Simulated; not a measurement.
# O7SPr2Cl2Bi4, PBE +U: a self-consistent calculation at fixed positions

Program: an electronic-structure code (development build), plane waves with its own PAW datasets. The cell is a crystal's, with a point defect. It was generated, and needn't be a real material.

## Input

Lengths are in Å, energies in eV and positions fractional. Keys for the starting density, mixing and convergence are left out.

```yaml
crystal:
  lattice:
    - [7.929941, 0.067224, -0.230559]
    - [0.033612, 3.996543, 0.07786]
    - [3.700131, 0.212486, 8.870363]
  atoms:
    - { symbol: O, position: [0.312855, 0.013749, 0.848104] }
    - { symbol: O, position: [0.815646, 0.002751, 0.860932] }
    - { symbol: O, position: [0.094834, 0.50482, 0.816198] }
    - { symbol: O, position: [0.57174, 0.515477, 0.859255] }
    - { symbol: S, position: [0.196816, 0.04967, 0.156186] }
    - { symbol: O, position: [0.63531, 0.057794, 0.191876] }
    - { symbol: O, position: [0.40747, 0.516891, 0.187288] }
    - { symbol: O, position: [0.897662, 0.539452, 0.168748] }
    - { symbol: Pr, position: [0.010542, 0.955897, 0.005913], spin: 2.0 }
    - { symbol: Pr, position: [0.503799, 0.021191, 0.982063], spin: 2.0 }
    - { symbol: Cl, position: [0.227312, 0.990625, 0.519477] }
    - { symbol: Cl, position: [0.730266, 0.949349, 0.497956] }
    - { symbol: Bi, position: [0.406437, 0.494926, 0.728392] }
    - { symbol: Bi, position: [0.910231, 0.528521, 0.717796] }
    - { symbol: Bi, position: [0.125177, 0.493333, 0.268684] }
    - { symbol: Bi, position: [0.58148, 0.492038, 0.297712] }
kpoints:
  mp_grid: { grid: [3, 5, 2], shift: [0.0, 0.0, 0.0] }
magnetization:
  spin_polarized: true
scf:
  occupations: { method: fermi_dirac, width: 0.1089 }
hamiltonian:
  pseudopotentials: { kind: paw }
  xc: pbe
  hubbard:
    sites: [{ species: Pr, l: f, u_eff: 2.68 }]
    projectors: all-electron-ortho-atomic
basis:
  ecutwfc: 420
```

## Result

- Free energy: -70491.7985 eV per cell, -4405.7374 eV per atom (its zero depends on the PAW datasets)
- Energy extrapolated to zero smearing: -70491.7787 eV per cell
- Valence electrons: 148
- k-points at the start of the run: 16
- Spin: collinear
- Total spin moment of the cell: about 4.0 μB

Electrons near each atom are the smooth valence density's integral over a sphere (radii in Å: O 0.95, S 1.32, Pr 1.40, Cl 1.28, Bi 1.40). The spheres may overlap, only waves up to 11 Å⁻¹ are summed, and the values aren't ionic charges. The spin moments are the program's own, from other spheres that don't overlap.

| Atom | Electrons | Spin moment, μB |
|---|---|---|
| O 1 | 5.72 | -0.01 |
| O 2 | 5.65 | -0.01 |
| O 3 | 5.72 | 0.00 |
| O 4 | 5.74 | -0.01 |
| S 5 | 6.28 | -0.01 |
| O 6 | 5.69 | -0.01 |
| O 7 | 5.78 | -0.01 |
| O 8 | 5.65 | -0.01 |
| Pr 9 | 10.59 | 1.82 |
| Pr 10 | 10.68 | 1.80 |
| Cl 11 | 6.18 | 0.00 |
| Cl 12 | 6.17 | 0.00 |
| Bi 13 | 12.74 | 0.00 |
| Bi 14 | 12.71 | 0.00 |
| Bi 15 | 13.28 | 0.00 |
| Bi 16 | 12.94 | 0.00 |

Long-wave Fourier components of the smooth valence density, as its integral over the cell times exp(-iG·r), in electrons:

| h k l | d, Å | Re | Im |
|---|---|---|---|
| 0 0 1 | 8.969 | 23.2 | 0.34 |
| 1 0 0 | 7.407 | -4.52 | -4.58 |
| 1 0 1 | 7.091 | -0.24 | 1.28 |
| 1 0 -1 | 4.913 | 0.06 | -4.52 |
| 1 0 2 | 4.642 | -0.58 | -3.59 |
| 0 0 2 | 4.484 | -32.0 | 5.29 |
| 0 1 0 | 3.994 | -16.5 | 2.38 |
| 2 0 1 | 3.959 | -12.2 | 4.49 |
| 0 1 1 | 3.704 | 9.73 | 0.84 |
| 2 0 0 | 3.704 | 16.4 | -3.14 |
| 0 1 -1 | 3.595 | 15.5 | -3.36 |
| 2 0 2 | 3.546 | 8.23 | -2.65 |
| 1 1 1 | 3.529 | 2.22 | 0.79 |
| 1 1 0 | 3.517 | -2.53 | 8.12 |

This state isn't known to be the ground state. An open f shell has many self-consistent states, and a run often ends in a higher one.
